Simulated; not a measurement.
# In10Li4, r2SCAN: a self-consistent calculation at fixed positions

Program: an electronic-structure code (development build), plane waves with its own PAW datasets. The cell is a known structure type with other elements put in, then strained and with its atoms displaced. It was generated, and needn't be a real material.

## Input

Lengths are in Å, energies in eV and positions fractional. Keys for the starting density, mixing and convergence are left out.

```yaml
crystal:
  lattice:
    - [10.176149, -0.039857, 0.006238]
    - [-0.039857, 10.422601, -0.133859]
    - [0.001897, -0.040715, 3.163268]
  atoms:
    - { symbol: In, position: [0.283549, 0.456886, 0.996932] }
    - { symbol: In, position: [0.571656, 0.276508, 0.949957] }
    - { symbol: In, position: [0.70711, 0.559934, 0.996555] }
    - { symbol: In, position: [0.438223, 0.730125, 0.921521] }
    - { symbol: In, position: [0.795482, 0.069489, 0.98945] }
    - { symbol: In, position: [0.082546, 0.202738, 0.036153] }
    - { symbol: In, position: [0.189842, 0.939509, 0.936474] }
    - { symbol: In, position: [0.89449, 0.802708, 0.008236] }
    - { symbol: Li, position: [0.1729, 0.65285, 0.461962] }
    - { symbol: Li, position: [0.331089, 0.192698, 0.476018] }
    - { symbol: Li, position: [0.81361, 0.30431, 0.438695] }
    - { symbol: Li, position: [0.667378, 0.831758, 0.384856] }
    - { symbol: In, position: [0.006709, 0.527072, 0.082102] }
    - { symbol: In, position: [0.525341, 0.022343, 0.034592] }
kpoints:
  mp_grid: { grid: [2, 2, 6], shift: [0.0, 0.5, 0.0] }
magnetization:
  spin_polarized: false
scf:
  occupations: { method: fermi_dirac, width: 0.0104 }
  lower_state_search: "off"
hamiltonian:
  pseudopotentials: { kind: paw }
  xc: r2scan
basis:
  ecutwfc: 500
```

## Result

- Free energy: -56939.9281 eV per cell, -4067.1377 eV per atom (its zero depends on the PAW datasets)
- Energy extrapolated to zero smearing: -56939.9267 eV per cell
- Valence electrons: 142
- k-points at the start of the run: 12
- Spin: not polarised

Electrons near each atom are the smooth valence density's integral over a sphere (radii in Å: In 1.40, Li 1.40). The spheres may overlap, only waves up to 11 Å⁻¹ are summed, and the values aren't ionic charges.

| Atom | Electrons |
|---|---|
| In 1 | 11.41 |
| In 2 | 11.48 |
| In 3 | 11.37 |
| In 4 | 11.37 |
| In 5 | 11.48 |
| In 6 | 11.39 |
| In 7 | 11.35 |
| In 8 | 11.43 |
| Li 9 | 2.77 |
| Li 10 | 2.57 |
| Li 11 | 2.57 |
| Li 12 | 2.73 |
| In 13 | 11.49 |
| In 14 | 11.55 |

Long-wave Fourier components of the smooth valence density, as its integral over the cell times exp(-iG·r), in electrons:

| h k l | d, Å | Re | Im |
|---|---|---|---|
| 0 1 0 | 10.420 | 3.17 | 0.37 |
| 1 0 0 | 10.176 | -0.14 | 3.89 |
| 1 -1 0 | 7.308 | -2.83 | 2.07 |
| 1 1 0 | 7.252 | -4.76 | 6.21 |
| 0 2 0 | 5.210 | 8.39 | -7.91 |
| 2 0 0 | 5.088 | 1.85 | -6.80 |
| 1 -2 0 | 4.652 | -5.47 | -1.61 |
| 1 2 0 | 4.623 | 15.8 | -3.35 |
| 2 -1 0 | 4.586 | 20.6 | -0.98 |
| 2 1 0 | 4.558 | -15.3 | -2.14 |
| 2 -2 0 | 3.654 | -15.5 | -1.82 |
| 2 2 0 | 3.626 | -22.8 | -9.60 |
| 0 3 0 | 3.473 | -10.1 | 4.43 |
| 3 0 0 | 3.392 | -10.3 | 1.15 |

This state isn't known to be the ground state.
